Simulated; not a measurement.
# Cs4P6, revPBE with spin-orbit coupling: a self-consistent calculation at fixed positions

Program: an electronic-structure code (development build), plane waves with its own PAW datasets. The cell is a known structure type with other elements put in, at an estimated volume. It was generated, and needn't be a real material.

## Input

Lengths are in Å, energies in eV and positions fractional. Keys for the starting density, mixing and convergence are left out.

```yaml
crystal:
  lattice:
    - [-4.86122, 0.0, 4.543055]
    - [4.86122, 0.0, 4.543055]
    - [0.0, 7.376287, 4.543055]
  atoms:
    - { symbol: Cs, position: [0.718, 0.282, 0.0] }
    - { symbol: Cs, position: [0.282, 0.718, 0.0] }
    - { symbol: Cs, position: [0.75, 0.25, 0.5] }
    - { symbol: Cs, position: [0.25, 0.75, 0.5] }
    - { symbol: P, position: [0.1333, 0.1333, 0.147] }
    - { symbol: P, position: [0.2803, 0.2803, 0.853] }
    - { symbol: P, position: [0.8667, 0.8667, 0.853] }
    - { symbol: P, position: [0.7197, 0.7197, 0.147] }
    - { symbol: P, position: [0.8519, 0.8519, 0.2962] }
    - { symbol: P, position: [0.1481, 0.1481, 0.7038] }
kpoints:
  mp_grid: { grid: [3, 3, 3], shift: [0.5, 0.5, 0.0] }
magnetization:
  noncollinear: true
  spin_orbit: true
scf:
  occupations: { method: fermi_dirac }
hamiltonian:
  pseudopotentials: { kind: paw_fr }
  xc: revpbe
basis:
  ecutwfc: 420
```

## Result

- Free energy: -27279.9793 eV per cell, -2727.9979 eV per atom (its zero depends on the PAW datasets)
- Energy extrapolated to zero smearing: -27279.9775 eV per cell
- Valence electrons: 66
- k-points at the start of the run: 27 (the crystal's symmetry wasn't imposed)
- Spin: spinor wavefunctions, with every site's spin moment under 0.01 μB

Electrons near each atom are the smooth valence density's integral over a sphere (radii in Å: Cs 1.40, P 1.39). The spheres may overlap, only waves up to 11 Å⁻¹ are summed, and the values aren't ionic charges.

| Atom | Electrons |
|---|---|
| Cs 1 | 6.73 |
| Cs 2 | 6.73 |
| Cs 3 | 6.72 |
| Cs 4 | 6.72 |
| P 5 | 4.71 |
| P 6 | 4.71 |
| P 7 | 4.71 |
| P 8 | 4.71 |
| P 9 | 4.69 |
| P 10 | 4.69 |

Long-wave Fourier components of the smooth valence density, as its integral over the cell times exp(-iG·r), in electrons:

| h k l | d, Å | Re | Im |
|---|---|---|---|
| 0 0 1 | 7.376 | 8.00 | 0.00 |
| 0 1 0 | 6.054 | 5.91 | 0.00 |
| 0 1 1 | 6.054 | 5.91 | 0.00 |
| 1 0 0 | 6.054 | 5.91 | 0.00 |
| 1 0 1 | 6.054 | 5.91 | 0.00 |
| 1 -1 0 | 4.861 | -1.26 | 0.00 |
| 1 1 1 | 4.543 | -4.85 | 0.00 |
| 1 -1 1 | 4.059 | 5.89 | 0.00 |
| 1 -1 -1 | 4.059 | 5.89 | 0.00 |
| 0 1 2 | 3.951 | -6.69 | 0.00 |
| 0 1 -1 | 3.951 | -6.69 | 0.00 |
| 1 0 2 | 3.951 | -6.69 | 0.00 |
| 1 0 -1 | 3.951 | -6.69 | 0.00 |
| 1 1 0 | 3.868 | 10.5 | 0.00 |

This state isn't known to be the ground state.
